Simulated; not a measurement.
# SmBr3Cs, PBE +U with spin-orbit coupling: a self-consistent calculation at fixed positions

Program: an electronic-structure code (development build), plane waves with its own PAW datasets. The cell is a known structure type with other elements put in, at an estimated volume. It was generated, and needn't be a real material.

## Input

Lengths are in Å, energies in eV and positions fractional. Keys for the starting density, mixing and convergence are left out.

```yaml
crystal:
  lattice:
    - [6.2895381, 0.0, 0.0]
    - [0.0, 6.2895381, 0.0]
    - [0.0, 0.0, 6.2895381]
  atoms:
    - { symbol: Sm, position: [0.0, 0.0, 0.0] }
    - { symbol: Br, position: [0.5, 0.0, 0.0] }
    - { symbol: Br, position: [0.0, 0.5, 0.0] }
    - { symbol: Br, position: [0.0, 0.0, 0.5] }
    - { symbol: Cs, position: [0.5, 0.5, 0.5] }
kpoints:
  mp_grid: { grid: [3, 3, 3], shift: [0.0, 0.0, 0.0] }
magnetization:
  noncollinear: true
  spin_orbit: true
scf:
  occupations: { method: gaussian, width: 0.0538 }
hamiltonian:
  pseudopotentials: { kind: paw_fr }
  xc: pbe
  hubbard:
    projectors: all-electron-ortho-atomic
    sites: [{ species: Sm, l: f, u_eff: 5.61 }]
    double_counting: amf
basis:
  ecutwfc: 420
```

## Result

- Free energy: -22293.2480 eV per cell, -4458.6496 eV per atom (its zero depends on the PAW datasets)
- Energy extrapolated to zero smearing: -22293.2480 eV per cell
- Valence electrons: 46
- k-points at the start of the run: 4
- Spin: spinor wavefunctions, with every site's spin moment under 0.01 μB

Electrons near each atom are the smooth valence density's integral over a sphere (radii in Å: Sm 1.40, Br 1.40, Cs 1.40). The spheres may overlap, only waves up to 11 Å⁻¹ are summed, and the values aren't ionic charges.

| Atom | Electrons |
|---|---|
| Sm 1 | 13.70 |
| Br 2 | 6.07 |
| Br 3 | 6.07 |
| Br 4 | 6.07 |
| Cs 5 | 6.66 |

Eigenvalues of the Hubbard occupation matrices (spin and orbital together):

- Sm 1 4f: 0.00 0.00 0.00 0.00 0.00 0.00 0.00 0.00 1.00 1.00 1.00 1.00 1.00 1.00

Long-wave Fourier components of the smooth valence density, as its integral over the cell times exp(-iG·r), in electrons:

| h k l | d, Å | Re | Im |
|---|---|---|---|
| 0 0 1 | 6.290 | 12.6 | 0.00 |
| 0 1 0 | 6.290 | 12.6 | 0.00 |
| 1 0 0 | 6.290 | 12.6 | 0.00 |
| 0 1 1 | 4.447 | 11.9 | 0.00 |
| 0 1 -1 | 4.447 | 11.9 | 0.00 |
| 1 0 1 | 4.447 | 11.9 | 0.00 |
| 1 0 -1 | 4.447 | 11.9 | 0.00 |
| 1 1 0 | 4.447 | 11.9 | 0.00 |
| 1 -1 0 | 4.447 | 11.9 | 0.00 |
| 1 1 1 | 3.631 | -5.51 | 0.00 |
| 1 1 -1 | 3.631 | -5.51 | 0.00 |
| 1 -1 1 | 3.631 | -5.51 | 0.00 |
| 1 -1 -1 | 3.631 | -5.51 | 0.00 |
| 0 0 2 | 3.145 | 22.0 | 0.00 |

A later search on this cell and these settings reached a state 294 meV per atom lower, so the state above isn't the ground state. An open f shell has many self-consistent states, and a run often ends in a higher one.
